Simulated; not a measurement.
# Br2Zr, r2SCAN: a self-consistent calculation at fixed positions

Program: an electronic-structure code (development build), plane waves with its own PAW datasets. The cell is a known structure type with other elements put in, then strained and with its atoms displaced. It was generated, and needn't be a real material.

## Input

Lengths are in Å, energies in eV and positions fractional. Keys for the starting density, mixing and convergence are left out.

```yaml
crystal:
  lattice:
    - [3.714391, -0.069295, -0.042643]
    - [-1.917207, 3.117774, 0.079224]
    - [-1.958653, 1.190067, 6.971206]
  atoms:
    - { symbol: Br, position: [0.293908, 0.518675, 0.28813] }
    - { symbol: Zr, position: [0.904285, 0.019559, 0.962602] }
    - { symbol: Br, position: [0.222654, 0.739191, 0.7915] }
kpoints:
  mp_grid: { grid: [6, 6, 3], shift: [0.5, 0.5, 0.0] }
magnetization:
  spin_polarized: false
scf:
  occupations: { method: cold, width: 0.1533 }
  lower_state_search: "off"
hamiltonian:
  pseudopotentials: { kind: paw }
  xc: r2scan
basis:
  ecutwfc: 500
```

## Result

- Free energy: -9782.4515 eV per cell, -3260.8172 eV per atom (its zero depends on the PAW datasets)
- Energy extrapolated to zero smearing: -9782.4496 eV per cell
- Valence electrons: 26
- k-points at the start of the run: 54
- Spin: not polarised

Electrons near each atom are the smooth valence density's integral over a sphere (radii in Å: Br 1.40, Zr 1.40). The spheres may overlap, only waves up to 11 Å⁻¹ are summed, and the values aren't ionic charges.

| Atom | Electrons |
|---|---|
| Br 1 | 6.07 |
| Zr 2 | 10.36 |
| Br 3 | 6.65 |

Long-wave Fourier components of the smooth valence density, as its integral over the cell times exp(-iG·r), in electrons:

| h k l | d, Å | Re | Im |
|---|---|---|---|
| 0 0 1 | 6.926 | 10.0 | 2.23 |
| 0 0 2 | 3.463 | -0.12 | 6.73 |
| 1 -1 -1 | 3.213 | 1.26 | 5.68 |
| 1 0 0 | 3.093 | 4.67 | -2.36 |
| 1 -1 0 | 3.054 | 2.00 | 6.60 |
| 0 1 0 | 3.031 | 2.78 | 2.41 |
| 1 0 -1 | 2.995 | 5.71 | 0.79 |
| 0 1 1 | 2.983 | 3.99 | 3.82 |
| 1 -1 -2 | 2.793 | 8.05 | 0.41 |
| 1 0 1 | 2.679 | 3.63 | 4.70 |
| 0 1 -1 | 2.608 | 6.78 | -3.19 |
| 0 1 2 | 2.519 | 5.13 | -1.19 |
| 1 -1 1 | 2.505 | 4.04 | 1.25 |
| 1 0 -2 | 2.499 | 3.06 | 3.92 |

This state isn't known to be the ground state.
